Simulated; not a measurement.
# Ca2CuCl8, PBE: a self-consistent calculation at fixed positions

Program: an electronic-structure code (development build), plane waves with its own PAW datasets. The cell is a crystal's, with a point defect. It was generated, and needn't be a real material.

## Input

Lengths are in Å, energies in eV and positions fractional. Keys for the starting density, mixing and convergence are left out.

```yaml
crystal:
  lattice:
    - [0.145934, 6.571953, -0.210637]
    - [6.493065, 0.145934, -0.131879]
    - [3.446056, 3.56108, -6.556422]
  atoms:
    - { symbol: Ca, position: [0.238046, 0.264943, 0.504736] }
    - { symbol: Ca, position: [0.75057, 0.75104, 0.493676] }
    - { symbol: Cu, position: [0.503396, 0.993932, 0.997099] }
    - { symbol: Cl, position: [0.798531, 0.312008, 0.743774] }
    - { symbol: Cl, position: [0.306091, 0.435804, 0.740116] }
    - { symbol: Cl, position: [0.466344, 0.971786, 0.742293] }
    - { symbol: Cl, position: [0.951987, 0.790613, 0.746849] }
    - { symbol: Cl, position: [0.700939, 0.552294, 0.254454] }
    - { symbol: Cl, position: [0.192607, 0.706178, 0.239266] }
    - { symbol: Cl, position: [0.02548, 0.163052, 0.270327] }
    - { symbol: Cl, position: [0.54712, 0.031603, 0.250851] }
kpoints:
  mp_grid: { grid: [3, 3, 3], shift: [0.0, 0.5, 0.5] }
magnetization:
  spin_polarized: false
scf:
  occupations: { method: fermi_dirac }
  lower_state_search: "off"
hamiltonian:
  pseudopotentials: { kind: paw }
  xc: pbe
basis:
  ecutwfc: 420
```

## Result

- Free energy: -18908.2687 eV per cell, -1718.9335 eV per atom (its zero depends on the PAW datasets)
- Energy extrapolated to zero smearing: -18908.0801 eV per cell
- Valence electrons: 95
- k-points at the start of the run: 14
- Spin: not polarised

Electrons near each atom are the smooth valence density's integral over a sphere (radii in Å: Ca 1.40, Cu 1.40, Cl 1.28). The spheres may overlap, only waves up to 11 Å⁻¹ are summed, and the values aren't ionic charges.

| Atom | Electrons |
|---|---|
| Ca 1 | 8.35 |
| Ca 2 | 8.41 |
| Cu 3 | 18.51 |
| Cl 4 | 6.24 |
| Cl 5 | 6.10 |
| Cl 6 | 6.19 |
| Cl 7 | 6.07 |
| Cl 8 | 6.09 |
| Cl 9 | 6.24 |
| Cl 10 | 6.12 |
| Cl 11 | 6.17 |

Long-wave Fourier components of the smooth valence density, as its integral over the cell times exp(-iG·r), in electrons:

| h k l | d, Å | Re | Im |
|---|---|---|---|
| 0 0 1 | 6.372 | -0.60 | 0.27 |
| 1 0 1 | 5.984 | -17.4 | -1.07 |
| 0 1 1 | 5.870 | 20.7 | 0.04 |
| 0 1 0 | 5.693 | 17.8 | 1.06 |
| 1 0 0 | 5.688 | -16.5 | 1.89 |
| 1 1 1 | 4.713 | -11.6 | -2.80 |
| 1 -1 0 | 4.515 | -9.93 | 0.85 |
| 1 1 2 | 3.927 | -27.0 | -1.36 |
| 1 -1 1 | 3.713 | -28.3 | -1.16 |
| 1 0 2 | 3.671 | -16.7 | -0.32 |
| 1 1 0 | 3.664 | -28.0 | 0.46 |
| 1 -1 -1 | 3.656 | -29.7 | -0.16 |
| 0 1 2 | 3.617 | 14.1 | 1.61 |
| 0 1 -1 | 3.493 | 13.4 | 2.57 |

This state isn't known to be the ground state.
